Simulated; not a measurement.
# RbO8RhSe2, PBE: a self-consistent calculation at fixed positions

Program: an electronic-structure code (development build), plane waves with its own PAW datasets. The cell is a known structure type with other elements put in, then strained and with its atoms displaced. It was generated, and needn't be a real material.

## Input

Lengths are in Å, energies in eV and positions fractional. Keys for the starting density, mixing and convergence are left out.

```yaml
crystal:
  lattice:
    - [-0.072821, 5.287043, -0.056522]
    - [5.527258, -2.718667, -0.021627]
    - [3.41363, 0.025701, -6.61002]
  atoms:
    - { symbol: Rb, position: [0.486514, 0.003927, 0.478786] }
    - { symbol: O, position: [0.669615, 0.382423, 0.082465] }
    - { symbol: O, position: [0.360693, 0.660074, 0.93178] }
    - { symbol: Rh, position: [0.003207, 0.001092, 0.9981] }
    - { symbol: O, position: [0.339356, 0.212548, 0.807307] }
    - { symbol: O, position: [0.128218, 0.786903, 0.189307] }
    - { symbol: O, position: [0.637636, 0.765486, 0.194885] }
    - { symbol: O, position: [0.869955, 0.23915, 0.760997] }
    - { symbol: Se, position: [0.699802, 0.414238, 0.841867] }
    - { symbol: Se, position: [0.304542, 0.599757, 0.171016] }
    - { symbol: O, position: [0.803903, 0.702901, 0.671871] }
    - { symbol: O, position: [0.171781, 0.303729, 0.326304] }
kpoints:
  mp_grid: { grid: [4, 4, 3], shift: [0.0, 0.5, 0.0] }
magnetization:
  spin_polarized: false
scf:
  occupations: { method: fermi_dirac }
  lower_state_search: "off"
hamiltonian:
  pseudopotentials: { kind: paw }
  xc: pbe
basis:
  ecutwfc: 420
```

## Result

- Free energy: -25134.3141 eV per cell, -2094.5262 eV per atom (its zero depends on the PAW datasets)
- Energy extrapolated to zero smearing: -25134.1858 eV per cell
- Valence electrons: 106
- k-points at the start of the run: 24
- Spin: not polarised

Electrons near each atom are the smooth valence density's integral over a sphere (radii in Å: Rb 1.40, O 0.95, Rh 1.40, Se 1.40). The spheres may overlap, only waves up to 11 Å⁻¹ are summed, and the values aren't ionic charges.

| Atom | Electrons |
|---|---|
| Rb 1 | 7.45 |
| O 2 | 5.63 |
| O 3 | 5.72 |
| Rh 4 | 16.88 |
| O 5 | 5.73 |
| O 6 | 5.71 |
| O 7 | 5.87 |
| O 8 | 5.49 |
| Se 9 | 17.30 |
| Se 10 | 18.42 |
| O 11 | 5.91 |
| O 12 | 5.97 |

Long-wave Fourier components of the smooth valence density, as its integral over the cell times exp(-iG·r), in electrons:

| h k l | d, Å | Re | Im |
|---|---|---|---|
| 0 0 1 | 6.578 | 33.6 | -1.46 |
| 0 1 1 | 5.249 | 12.6 | 2.65 |
| 0 1 0 | 4.854 | -8.58 | 1.72 |
| 1 -1 0 | 4.710 | 6.87 | -0.89 |
| 1 0 0 | 4.576 | -1.62 | -0.17 |
| 1 -1 -1 | 4.271 | -10.7 | -3.28 |
| 1 0 1 | 4.265 | -17.4 | 1.22 |
| 0 1 2 | 3.619 | 44.8 | 1.91 |
| 1 -1 1 | 3.502 | 28.7 | -0.84 |
| 1 0 -1 | 3.395 | 27.4 | -1.35 |
| 0 0 2 | 3.289 | -9.62 | -0.65 |
| 0 1 -1 | 3.247 | -22.3 | 2.01 |
| 1 -2 -1 | 3.046 | 41.5 | 2.72 |
| 1 0 2 | 3.037 | 0.81 | -2.34 |

This state isn't known to be the ground state.
